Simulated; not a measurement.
# In4O6, a composed functional: a self-consistent calculation at fixed positions

Program: an electronic-structure code (development build), plane waves with its own PAW datasets. The cell is strained, with displaced atoms. It was generated, and needn't be a real material.

## Input

Lengths are in Å, energies in eV and positions fractional. Keys for the starting density, mixing and convergence are left out.

```yaml
crystal:
  lattice:
    - [2.6881, 4.743076, -0.065595]
    - [-2.699138, 4.749449, -0.046813]
    - [-0.012876, -3.221382, 4.840717]
  atoms:
    - { symbol: In, position: [0.37016, 0.34743, 0.06731] }
    - { symbol: In, position: [0.154814, 0.13754, 0.428085] }
    - { symbol: In, position: [0.631293, 0.653092, 0.929457] }
    - { symbol: In, position: [0.848119, 0.856818, 0.574646] }
    - { symbol: O, position: [0.56083, 0.95101, 0.756565] }
    - { symbol: O, position: [0.249333, 0.546177, 0.757465] }
    - { symbol: O, position: [0.961191, 0.23085, 0.735299] }
    - { symbol: O, position: [0.47181, 0.066407, 0.26171] }
    - { symbol: O, position: [0.742307, 0.436332, 0.249633] }
    - { symbol: O, position: [0.046131, 0.737397, 0.244223] }
kpoints:
  mp_grid: { grid: [3, 3, 2], shift: [0, 0, 0] }
magnetization:
  spin_polarized: false
scf:
  occupations: { method: gaussian, width: 0.0738 }
hamiltonian:
  pseudopotentials: { kind: paw }
  xc:
    exchange: pbe
    correlation: pbe
    exx: { coeff: 0.473, omega: 0.243 }
basis:
  ecutwfc: 420
```

## Result

The hybrid ran on the mesh above. Its free energy and density were then corrected to a 4×4×4 mesh, by adding the change that a PBE run showed between the two meshes.

- Free energy: -25824.0607 eV per cell, -2582.4061 eV per atom (its zero depends on the PAW datasets)
- Valence electrons: 88
- k-points at the start of the run: 10
- Spin: not polarised

Electrons near each atom are the smooth valence density's integral over a sphere (radii in Å: In 1.40, O 0.95). The spheres may overlap, only waves up to 11 Å⁻¹ are summed, and the values aren't ionic charges.

| Atom | Electrons |
|---|---|
| In 1 | 11.88 |
| In 2 | 11.57 |
| In 3 | 11.57 |
| In 4 | 11.72 |
| O 5 | 5.83 |
| O 6 | 5.81 |
| O 7 | 5.77 |
| O 8 | 5.81 |
| O 9 | 5.82 |
| O 10 | 5.76 |

Long-wave Fourier components of the smooth valence density, as its integral over the cell times exp(-iG·r), in electrons:

| h k l | d, Å | Re | Im |
|---|---|---|---|
| 0 0 1 | 4.802 | 0.02 | 0.30 |
| 1 1 -1 | 4.539 | 0.28 | 1.43 |
| 0 1 0 | 4.452 | 1.34 | -0.89 |
| 1 0 0 | 4.428 | -2.25 | 0.79 |
| 1 0 -1 | 3.957 | -13.3 | -0.81 |
| 0 1 -1 | 3.941 | -11.0 | -0.21 |
| 1 1 0 | 3.920 | -12.3 | 2.17 |
| 1 1 -2 | 2.902 | -22.3 | -0.62 |
| 0 1 1 | 2.849 | -23.3 | 1.49 |
| 1 0 1 | 2.830 | -21.8 | 0.43 |
| 1 2 -1 | 2.731 | 15.3 | -0.52 |
| 2 1 -1 | 2.725 | 15.3 | -0.13 |
| 1 -1 0 | 2.694 | 15.7 | 0.24 |
| 1 0 -2 | 2.473 | -2.77 | 1.16 |

This state isn't known to be the ground state.
